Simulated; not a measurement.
# RbTm, r2SCAN: a self-consistent calculation at fixed positions

Program: an electronic-structure code (development build), plane waves with its own PAW datasets. The cell is a known structure type with other elements put in, at an estimated volume. It was generated, and needn't be a real material.

## Input

Lengths are in Å, energies in eV and positions fractional. Keys for the starting density, mixing and convergence are left out.

```yaml
crystal:
  lattice:
    - [0.0, 3.360621, 3.360621]
    - [3.360621, 0.0, 3.360621]
    - [3.360621, 3.360621, 0.0]
  atoms:
    - { symbol: Rb, position: [0.0, 0.0, 0.0] }
    - { symbol: Tm, position: [0.5, 0.5, 0.5] }
kpoints:
  mp_grid: { grid: [5, 5, 5], shift: [0.0, 0.0, 0.0] }
magnetization:
  spin_polarized: false
scf:
  occupations: { method: fermi_dirac }
  lower_state_search: standard
hamiltonian:
  pseudopotentials: { kind: paw }
  xc: r2scan
basis:
  ecutwfc: 500
```

## Result

- Free energy: -16197.7881 eV per cell, -8098.8941 eV per atom (its zero depends on the PAW datasets)
- Energy extrapolated to zero smearing: -16197.6064 eV per cell
- Valence electrons: 32
- k-points at the start of the run: 10
- Spin: not polarised

Electrons near each atom are the smooth valence density's integral over a sphere (radii in Å: Rb 1.40, Tm 1.40). The spheres may overlap, only waves up to 11 Å⁻¹ are summed, and the values aren't ionic charges.

| Atom | Electrons |
|---|---|
| Rb 1 | 7.58 |
| Tm 2 | 20.83 |

Long-wave Fourier components of the smooth valence density, as its integral over the cell times exp(-iG·r), in electrons:

| h k l | d, Å | Re | Im |
|---|---|---|---|
| 0 0 1 | 3.881 | -12.5 | 0.00 |
| 0 1 0 | 3.881 | -12.5 | 0.00 |
| 1 0 0 | 3.881 | -12.5 | 0.00 |
| 1 1 1 | 3.881 | -12.5 | 0.00 |
| 0 1 1 | 3.361 | 21.3 | 0.00 |
| 1 0 1 | 3.361 | 21.3 | 0.00 |
| 1 1 0 | 3.361 | 21.3 | 0.00 |
| 0 1 -1 | 2.376 | 16.6 | 0.00 |
| 1 0 -1 | 2.376 | 16.6 | 0.00 |
| 1 1 2 | 2.376 | 16.6 | 0.00 |
| 1 2 1 | 2.376 | 16.6 | 0.00 |
| 1 -1 0 | 2.376 | 16.6 | 0.00 |
| 2 1 1 | 2.376 | 16.6 | 0.00 |
| 0 1 2 | 2.026 | -10.0 | 0.00 |

This state isn't known to be the ground state.
